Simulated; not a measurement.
# Au3NdAl2, PBEsol: a self-consistent calculation at fixed positions

Program: an electronic-structure code (development build), plane waves with its own PAW datasets. The cell is a known structure type with other elements put in, then strained and with its atoms displaced. It was generated, and needn't be a real material.

## Input

Lengths are in Å, energies in eV and positions fractional. Keys for the starting density, mixing and convergence are left out.

```yaml
crystal:
  lattice:
    - [5.854821, -0.042504, 0.000731]
    - [-2.96422, 5.116001, 0.004891]
    - [0.000517, 0.004294, 4.050779]
  atoms:
    - { symbol: Au, position: [0.552532, 0.005566, 0.465822] }
    - { symbol: Au, position: [0.514478, 0.486016, 0.536871] }
    - { symbol: Au, position: [0.97089, 0.495479, 0.450047] }
    - { symbol: Nd, position: [0.052628, 0.00647, 0.999266] }
    - { symbol: Al, position: [0.35319, 0.73538, 0.007878] }
    - { symbol: Al, position: [0.667509, 0.360301, 0.014677] }
kpoints:
  mp_grid: { grid: [4, 4, 5], shift: [0.5, 0.0, 0.0] }
magnetization:
  spin_polarized: false
scf:
  occupations: { method: fermi_dirac }
  lower_state_search: "off"
hamiltonian:
  pseudopotentials: { kind: paw }
  xc: pbesol
basis:
  ecutwfc: 420
```

## Result

- Free energy: -47306.6896 eV per cell, -7884.4483 eV per atom (its zero depends on the PAW datasets)
- Energy extrapolated to zero smearing: -47306.3235 eV per cell
- Valence electrons: 77
- k-points at the start of the run: 40
- Spin: not polarised

Electrons near each atom are the smooth valence density's integral over a sphere (radii in Å: Au 1.40, Nd 1.40, Al 1.40). The spheres may overlap, only waves up to 11 Å⁻¹ are summed, and the values aren't ionic charges.

| Atom | Electrons |
|---|---|
| Au 1 | 18.06 |
| Au 2 | 18.00 |
| Au 3 | 18.05 |
| Nd 4 | 11.47 |
| Al 5 | 2.29 |
| Al 6 | 2.56 |

Long-wave Fourier components of the smooth valence density, as its integral over the cell times exp(-iG·r), in electrons:

| h k l | d, Å | Re | Im |
|---|---|---|---|
| 1 -1 0 | 5.108 | -7.25 | -4.10 |
| 0 1 0 | 5.094 | -6.76 | -2.42 |
| 1 0 0 | 5.045 | -7.34 | 6.21 |
| 0 0 1 | 4.051 | -30.5 | -4.39 |
| 1 -1 -1 | 3.175 | 16.6 | -11.0 |
| 0 1 1 | 3.174 | 18.2 | 0.08 |
| 1 -1 1 | 3.173 | 17.9 | 7.38 |
| 0 1 -1 | 3.167 | 18.0 | 3.23 |
| 1 0 1 | 3.160 | 18.9 | -13.3 |
| 1 0 -1 | 3.156 | 16.3 | -5.30 |
| 1 -2 0 | 2.956 | -4.02 | 6.46 |
| 2 -1 0 | 2.927 | -6.71 | -10.9 |
| 1 1 0 | 2.919 | -3.90 | -0.96 |
| 2 -2 0 | 2.554 | 31.1 | -8.84 |

This state isn't known to be the ground state.
